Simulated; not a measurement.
# Pd2Sn4, ωPBEh: a self-consistent calculation at fixed positions

Program: an electronic-structure code (development build), plane waves with its own PAW datasets. The cell is a known structure type with other elements put in, at an estimated volume. It was generated, and needn't be a real material.

## Input

Lengths are in Å, energies in eV and positions fractional. Keys for the starting density, mixing and convergence are left out.

```yaml
crystal:
  lattice:
    - [0.0, 0.0, 5.36775935]
    - [3.47945809, -3.47945809, 2.68387917]
    - [3.47945809, 3.47945809, -2.68387917]
  atoms:
    - { symbol: Pd, position: [0.25, 0.0, 0.0] }
    - { symbol: Pd, position: [0.75, 0.0, 0.0] }
    - { symbol: Sn, position: [0.66, 0.5, 0.82] }
    - { symbol: Sn, position: [0.16, 0.18, 0.5] }
    - { symbol: Sn, position: [0.34, 0.5, 0.18] }
    - { symbol: Sn, position: [0.84, 0.82, 0.5] }
kpoints:
  mp_grid: { grid: [3, 2, 2], shift: [0, 0, 0] }
magnetization:
  spin_polarized: false
scf:
  occupations: { method: cold, width: 0.0124 }
hamiltonian:
  pseudopotentials: { kind: paw }
  xc: wpbeh
basis:
  ecutwfc: 420
```

## Result

The hybrid ran on the mesh above. Its free energy and density were then corrected to a 4×4×4 mesh, by adding the change that a PBE run showed between the two meshes.

- Free energy: -38048.9565 eV per cell, -6341.4928 eV per atom (its zero depends on the PAW datasets)
- Valence electrons: 92
- k-points at the start of the run: 6
- Spin: not polarised

Electrons near each atom are the smooth valence density's integral over a sphere (radii in Å: Pd 1.40, Sn 1.40). The spheres may overlap, only waves up to 11 Å⁻¹ are summed, and the values aren't ionic charges.

| Atom | Electrons |
|---|---|
| Pd 1 | 17.39 |
| Pd 2 | 17.39 |
| Sn 3 | 12.15 |
| Sn 4 | 12.15 |
| Sn 5 | 12.15 |
| Sn 6 | 12.15 |

Long-wave Fourier components of the smooth valence density, as the integral over the cell of the density times exp(-iG·r), in electrons:

| h k l | d, Å | Re | Im |
|---|---|---|---|
| 0 0 1 | 4.921 | 17.7 | 0.00 |
| 0 1 0 | 4.921 | 17.7 | 0.00 |
| 0 1 1 | 3.479 | 10.5 | 0.00 |
| 0 1 -1 | 3.479 | 10.5 | 0.00 |
| 1 1 1 | 2.692 | 22.4 | 0.00 |
| 1 1 -2 | 2.692 | -22.4 | 0.00 |
| 1 2 -1 | 2.692 | 22.4 | 0.00 |
| 1 -1 -1 | 2.692 | -22.4 | 0.00 |
| 1 0 1 | 2.692 | -22.4 | 0.00 |
| 1 0 -2 | 2.692 | 22.4 | 0.00 |
| 1 2 0 | 2.692 | -22.4 | 0.00 |
| 1 -1 0 | 2.692 | 22.4 | 0.00 |
| 2 1 -1 | 2.684 | 8.13 | 0.00 |
| 0 0 2 | 2.460 | 24.2 | 0.00 |

This state isn't known to be the ground state.
